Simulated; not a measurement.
# O6WBa2Mn, PBE +U: a self-consistent calculation at fixed positions

Program: an electronic-structure code (development build), plane waves with its own PAW datasets. The cell is a known structure type with other elements put in, then strained and with its atoms displaced. It was generated, and needn't be a real material.

## Input

Lengths are in Å, energies in eV and positions fractional. Keys for the starting density, mixing and convergence are left out.

```yaml
crystal:
  lattice:
    - [0.007067, 4.072394, 4.09611]
    - [4.110429, -0.01042, 4.113596]
    - [4.09557, 4.075021, 0.00444]
  atoms:
    - { symbol: O, position: [0.773528, 0.226776, 0.228055] }
    - { symbol: O, position: [0.243886, 0.786836, 0.212522] }
    - { symbol: O, position: [0.236195, 0.790444, 0.757609] }
    - { symbol: O, position: [0.782579, 0.207951, 0.775864] }
    - { symbol: O, position: [0.248199, 0.206917, 0.783566] }
    - { symbol: O, position: [0.758015, 0.76304, 0.229369] }
    - { symbol: W, position: [0.008221, 0.00287, 0.018292], spin: 1.0 }
    - { symbol: Ba, position: [0.243918, 0.242595, 0.268615] }
    - { symbol: Ba, position: [0.767243, 0.760108, 0.744712] }
    - { symbol: Mn, position: [0.491407, 0.50148, 0.492631], spin: -4.5 }
kpoints:
  mp_grid: { grid: [4, 4, 4], shift: [0.5, 0.0, 0.5] }
magnetization:
  spin_polarized: true
scf:
  occupations: { method: fermi_dirac }
  lower_state_search: "off"
hamiltonian:
  pseudopotentials: { kind: paw }
  xc: pbe
  hubbard:
    projectors: atomic
    sites:
      - { species: Mn, l: d, u_eff: 2.41 }
      - { species: W, l: d, u_eff: 0.81 }
basis:
  ecutwfc: 420
```

## Result

- Free energy: -29594.0266 eV per cell, -2959.4027 eV per atom (its zero depends on the PAW datasets)
- Energy extrapolated to zero smearing: -29594.0265 eV per cell
- Valence electrons: 85
- k-points at the start of the run: 32
- Spin: collinear
- Total spin moment of the cell: about -5.0 μB

Electrons near each atom are the smooth valence density's integral over a sphere (radii in Å: O 0.95, W 1.40, Ba 1.40, Mn 1.40). The spheres may overlap, only waves up to 11 Å⁻¹ are summed, and the values aren't ionic charges. The spin moments are the program's own, from other spheres that don't overlap.

| Atom | Electrons | Spin moment, μB |
|---|---|---|
| O 1 | 5.84 | -0.03 |
| O 2 | 5.88 | -0.03 |
| O 3 | 5.74 | -0.04 |
| O 4 | 5.74 | -0.03 |
| O 5 | 5.81 | -0.03 |
| O 6 | 5.70 | -0.04 |
| W 7 | 14.30 | -0.02 |
| Ba 8 | 7.40 | 0.00 |
| Ba 9 | 7.40 | 0.00 |
| Mn 10 | 14.05 | -4.17 |

Long-wave Fourier components of the smooth valence density, as the integral over the cell of the density times exp(-iG·r), in electrons:

| h k l | d, Å | Re | Im |
|---|---|---|---|
| 0 1 0 | 4.743 | 5.15 | 0.09 |
| 1 1 1 | 4.727 | 0.02 | -2.81 |
| 0 0 1 | 4.721 | 1.73 | -1.54 |
| 1 0 0 | 4.716 | 1.53 | -1.33 |
| 1 1 0 | 4.103 | 21.1 | -2.02 |
| 0 1 1 | 4.099 | 21.3 | 0.95 |
| 1 0 1 | 4.079 | 21.3 | 0.46 |
| 1 2 1 | 2.908 | 15.1 | -1.64 |
| 0 1 -1 | 2.897 | 15.8 | -1.54 |
| 1 -1 0 | 2.894 | 15.4 | -0.13 |
| 1 0 -1 | 2.892 | 14.7 | -0.03 |
| 1 1 2 | 2.889 | 14.6 | -1.60 |
| 2 1 1 | 2.888 | 14.3 | -0.69 |
| 1 2 0 | 2.479 | -2.18 | -1.73 |

This state isn't known to be the ground state.
